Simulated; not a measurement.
# NiSnCu2S4, r2SCAN: a self-consistent calculation at fixed positions

Program: an electronic-structure code (development build), plane waves with its own PAW datasets. The cell is a known structure type with other elements put in, at an estimated volume. It was generated, and needn't be a real material.

## Input

Lengths are in Å, energies in eV and positions fractional. Keys for the starting density, mixing and convergence are left out.

```yaml
crystal:
  lattice:
    - [0.0, 5.45509137, 0.0]
    - [5.45509137, 0.0, 0.0]
    - [2.72754569, 2.72754569, -5.35767896]
  atoms:
    - { symbol: Ni, position: [0.0, 0.0, 0.0] }
    - { symbol: Sn, position: [0.5, 0.5, 0.0] }
    - { symbol: Cu, position: [0.25, 0.75, 0.5] }
    - { symbol: Cu, position: [0.75, 0.25, 0.5] }
    - { symbol: S, position: [0.377, 0.377, 0.736] }
    - { symbol: S, position: [0.623, 0.113, 0.264] }
    - { symbol: S, position: [0.887, 0.887, 0.736] }
    - { symbol: S, position: [0.113, 0.623, 0.264] }
kpoints:
  mp_grid: { grid: [4, 4, 4], shift: [0.0, 0.0, 0.0] }
magnetization:
  spin_polarized: true
scf:
  occupations: { method: fermi_dirac }
hamiltonian:
  pseudopotentials: { kind: paw }
  xc: r2scan
basis:
  ecutwfc: 500
```

## Result

- Free energy: -28772.9583 eV per cell, -3596.6198 eV per atom (its zero depends on the PAW datasets)
- Energy extrapolated to zero smearing: -28772.9198 eV per cell
- Valence electrons: 94
- k-points at the start of the run: 36 (the crystal's symmetry wasn't imposed)
- Spin: collinear
- Total spin moment of the cell: about 1.9 μB

Electrons near each atom are the smooth valence density's integral over a sphere (radii in Å: Ni 1.38, Sn 1.40, Cu 1.40, S 1.32). The spheres may overlap, only waves up to 11 Å⁻¹ are summed, and the values aren't ionic charges. The spin moments are the program's own, from other spheres that don't overlap.

| Atom | Electrons | Spin moment, μB |
|---|---|---|
| Ni 1 | 17.37 | 1.32 |
| Sn 2 | 12.37 | 0.00 |
| Cu 3 | 18.76 | 0.09 |
| Cu 4 | 18.76 | 0.09 |
| S 5 | 5.46 | 0.07 |
| S 6 | 5.47 | 0.04 |
| S 7 | 5.46 | 0.07 |
| S 8 | 5.46 | 0.06 |

Long-wave Fourier components of the smooth valence density, as its integral over the cell times exp(-iG·r), in electrons:

| h k l | d, Å | Re | Im |
|---|---|---|---|
| 0 0 1 | 5.358 | -8.66 | 0.00 |
| 0 1 1 | 4.861 | 5.39 | 0.02 |
| 1 0 1 | 4.861 | 5.40 | 0.00 |
| 0 1 0 | 4.861 | 5.40 | 0.00 |
| 1 0 0 | 4.861 | 5.39 | -0.02 |
| 1 1 1 | 3.857 | -7.49 | 0.00 |
| 1 -1 0 | 3.857 | -7.53 | -0.03 |
| 1 1 2 | 3.130 | 51.8 | -11.2 |
| 1 -1 1 | 3.130 | 51.8 | 11.2 |
| 1 -1 -1 | 3.130 | 51.8 | -11.2 |
| 1 1 0 | 3.130 | 51.8 | 11.2 |
| 0 1 2 | 2.988 | 5.23 | 0.03 |
| 1 0 2 | 2.988 | 5.26 | 0.01 |
| 0 1 -1 | 2.988 | 5.26 | -0.01 |

This state isn't known to be the ground state.
